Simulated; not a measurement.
# Ru4Fe2, r2SCAN: a self-consistent calculation at fixed positions

Program: an electronic-structure code (development build), plane waves with its own PAW datasets. The cell is a known structure type with other elements put in, at an estimated volume. It was generated, and needn't be a real material.

## Input

Lengths are in Å, energies in eV and positions fractional. Keys for the starting density, mixing and convergence are left out.

```yaml
crystal:
  lattice:
    - [4.980034, 0.0, 0.0]
    - [0.0, 4.980034, 0.0]
    - [0.0, 0.0, 3.52206]
  atoms:
    - { symbol: Ru, position: [0.313, 0.313, 0.0] }
    - { symbol: Ru, position: [0.187, 0.813, 0.5] }
    - { symbol: Ru, position: [0.687, 0.687, 0.0] }
    - { symbol: Ru, position: [0.813, 0.187, 0.5] }
    - { symbol: Fe, position: [0.0, 0.0, 0.0] }
    - { symbol: Fe, position: [0.5, 0.5, 0.5] }
kpoints:
  mp_grid: { grid: [4, 4, 5], shift: [0.5, 0.5, 0.0] }
magnetization:
  spin_polarized: false
scf:
  occupations: { method: methfessel_paxton, width: 0.0938 }
  lower_state_search: "off"
hamiltonian:
  pseudopotentials: { kind: paw }
  xc: r2scan
basis:
  ecutwfc: 500
```

## Result

- Free energy: -32524.3619 eV per cell, -5420.7270 eV per atom (its zero depends on the PAW datasets)
- Energy extrapolated to zero smearing: -32524.3633 eV per cell
- Valence electrons: 96
- k-points at the start of the run: 9
- Spin: not polarised

Electrons near each atom are the smooth valence density's integral over a sphere (radii in Å: Ru 1.40, Fe 1.40). The spheres may overlap, only waves up to 11 Å⁻¹ are summed, and the values aren't ionic charges.

| Atom | Electrons |
|---|---|
| Ru 1 | 15.44 |
| Ru 2 | 15.44 |
| Ru 3 | 15.44 |
| Ru 4 | 15.44 |
| Fe 5 | 17.56 |
| Fe 6 | 17.56 |

Long-wave Fourier components of the smooth valence density, as its integral over the cell times exp(-iG·r), in electrons:

| h k l | d, Å | Re | Im |
|---|---|---|---|
| 1 1 0 | 3.521 | 31.4 | 0.00 |
| 1 -1 0 | 3.521 | 31.4 | 0.00 |
| 0 1 1 | 2.876 | 8.05 | 0.00 |
| 0 1 -1 | 2.876 | 8.05 | 0.00 |
| 1 0 1 | 2.876 | 8.05 | 0.00 |
| 1 0 -1 | 2.876 | 8.05 | 0.00 |
| 1 1 1 | 2.490 | -26.9 | 0.00 |
| 1 1 -1 | 2.490 | -26.9 | 0.00 |
| 1 -1 1 | 2.490 | 26.9 | 0.00 |
| 1 -1 -1 | 2.490 | 26.9 | 0.00 |
| 0 2 0 | 2.490 | -1.89 | 0.00 |
| 2 0 0 | 2.490 | -1.89 | 0.00 |
| 1 2 0 | 2.227 | 18.0 | 0.00 |
| 1 -2 0 | 2.227 | -18.0 | 0.00 |

This state isn't known to be the ground state.
